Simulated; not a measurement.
# TeK2Cl6, revPBE: a self-consistent calculation at fixed positions

Program: an electronic-structure code (development build), plane waves with its own PAW datasets. The cell is strained, with displaced atoms. It was generated, and needn't be a real material.

## Input

Lengths are in Å, energies in eV and positions fractional. Keys for the starting density, mixing and convergence are left out.

```yaml
crystal:
  lattice:
    - [-0.213069, 6.860321, 0.002748]
    - [7.179108, -0.213069, -0.053028]
    - [3.520517, 3.321683, -4.922052]
  atoms:
    - { symbol: Te, position: [0.988823, 0.004215, 0.000668] }
    - { symbol: K, position: [0.248719, 0.745137, 0.505999] }
    - { symbol: K, position: [0.748651, 0.248283, 0.492393] }
    - { symbol: Cl, position: [0.249437, 0.252018, 0.506702] }
    - { symbol: Cl, position: [0.749738, 0.7614, 0.489134] }
    - { symbol: Cl, position: [0.25496, 0.24846, 0.003186] }
    - { symbol: Cl, position: [0.249158, 0.748127, 0.007114] }
    - { symbol: Cl, position: [0.752665, 0.746458, 0.996258] }
    - { symbol: Cl, position: [0.741705, 0.252914, 0.99095] }
kpoints:
  mp_grid: { grid: [3, 3, 4], shift: [0.0, 0.0, 0.0] }
magnetization:
  spin_polarized: false
scf:
  occupations: { method: fermi_dirac }
  lower_state_search: "off"
hamiltonian:
  pseudopotentials: { kind: paw }
  xc: revpbe
basis:
  ecutwfc: 420
```

## Result

- Free energy: -16571.5474 eV per cell, -1841.2830 eV per atom (its zero depends on the PAW datasets)
- Energy extrapolated to zero smearing: -16571.5474 eV per cell
- Valence electrons: 76
- k-points at the start of the run: 19
- Spin: not polarised

Electrons near each atom are the smooth valence density's integral over a sphere (radii in Å: Te 1.40, K 1.40, Cl 1.28). The spheres may overlap, only waves up to 11 Å⁻¹ are summed, and the values aren't ionic charges.

| Atom | Electrons |
|---|---|
| Te 1 | 14.05 |
| K 2 | 7.79 |
| K 3 | 7.79 |
| Cl 4 | 6.28 |
| Cl 5 | 6.29 |
| Cl 6 | 6.26 |
| Cl 7 | 6.21 |
| Cl 8 | 6.27 |
| Cl 9 | 6.22 |

Long-wave Fourier components of the smooth valence density, as its integral over the cell times exp(-iG·r), in electrons:

| h k l | d, Å | Re | Im |
|---|---|---|---|
| 0 1 1 | 5.826 | 13.2 | -0.40 |
| 0 1 0 | 5.743 | 13.2 | -0.36 |
| 1 0 0 | 5.614 | 12.8 | 0.83 |
| 1 0 1 | 5.613 | 13.2 | 0.80 |
| 1 -1 0 | 5.110 | 9.75 | 1.10 |
| 0 0 1 | 4.896 | 9.67 | -0.18 |
| 1 1 1 | 4.809 | 9.51 | 0.14 |
| 0 2 1 | 3.584 | 13.2 | -0.98 |
| 1 -1 -1 | 3.555 | 13.2 | 0.00 |
| 1 -1 1 | 3.517 | 13.2 | -0.27 |
| 1 1 2 | 3.448 | 13.0 | 1.26 |
| 2 0 1 | 3.425 | 12.9 | 1.65 |
| 1 1 0 | 3.414 | 13.0 | 1.38 |
| 1 -2 -1 | 3.104 | 9.44 | 1.21 |

This state isn't known to be the ground state.
